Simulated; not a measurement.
# N6Rb2, PBE: a self-consistent calculation at fixed positions

Program: an electronic-structure code (development build), plane waves with its own PAW datasets. The cell is disordered. It was generated, and needn't be a real material.

## Input

Lengths are in Å, energies in eV and positions fractional. Keys for the starting density, mixing and convergence are left out.

```yaml
crystal:
  lattice:
    - [4.949634, 1.042719, 0.489031]
    - [-0.489477, 6.309843, 0.825925]
    - [1.492594, -0.540662, 4.924847]
  atoms:
    - { symbol: "N", position: [0.871974, 0.382392, 0.832718] }
    - { symbol: "N", position: [0.26315, 0.24485, 0.654744] }
    - { symbol: Rb, position: [0.522918, 0.630309, 0.564319] }
    - { symbol: Rb, position: [0.478971, 0.084883, 0.07978] }
    - { symbol: "N", position: [0.766607, 0.040914, 0.48073] }
    - { symbol: "N", position: [0.0233, 0.858096, 0.067142] }
    - { symbol: "N", position: [0.904295, 0.291018, 0.187249] }
    - { symbol: "N", position: [0.035771, 0.552217, 0.039229] }
kpoints:
  mp_grid: { grid: [4, 3, 4], shift: [0.5, 0.5, 0.5] }
magnetization:
  spin_polarized: false
scf:
  occupations: { method: fermi_dirac }
  lower_state_search: "off"
hamiltonian:
  pseudopotentials: { kind: paw }
  xc: pbe
basis:
  ecutwfc: 420
```

## Result

- Free energy: -8818.4773 eV per cell, -1102.3097 eV per atom (its zero depends on the PAW datasets)
- Energy extrapolated to zero smearing: -8818.3490 eV per cell
- Valence electrons: 48
- k-points at the start of the run: 24
- Spin: not polarised

Electrons near each atom are the smooth valence density's integral over a sphere (radii in Å: N 1.02, Rb 1.40). The spheres may overlap, only waves up to 11 Å⁻¹ are summed, and the values aren't ionic charges.

| Atom | Electrons |
|---|---|
| N 1 | 4.26 |
| N 2 | 4.21 |
| Rb 3 | 7.48 |
| Rb 4 | 7.52 |
| N 5 | 4.16 |
| N 6 | 4.21 |
| N 7 | 4.23 |
| N 8 | 4.28 |

Long-wave Fourier components of the smooth valence density, as its integral over the cell times exp(-iG·r), in electrons:

| h k l | d, Å | Re | Im |
|---|---|---|---|
| 0 1 0 | 6.309 | 0.03 | -6.62 |
| 0 0 1 | 4.837 | 4.80 | -0.56 |
| 1 0 0 | 4.704 | 2.25 | 3.84 |
| 1 0 1 | 4.198 | 12.2 | -5.37 |
| 1 1 0 | 4.078 | -3.76 | -1.31 |
| 0 1 -1 | 3.946 | 0.28 | 4.08 |
| 0 1 1 | 3.740 | 1.17 | -7.18 |
| 1 1 1 | 3.644 | -1.80 | 1.89 |
| 1 -1 0 | 3.525 | -4.93 | 1.74 |
| 1 -1 1 | 3.364 | -13.5 | -5.14 |
| 0 2 0 | 3.155 | 0.86 | -3.96 |
| 1 0 -1 | 2.897 | 5.94 | 0.76 |
| 1 2 0 | 2.825 | -2.96 | 15.0 |
| 1 1 -1 | 2.769 | -7.63 | 3.41 |

This state isn't known to be the ground state.
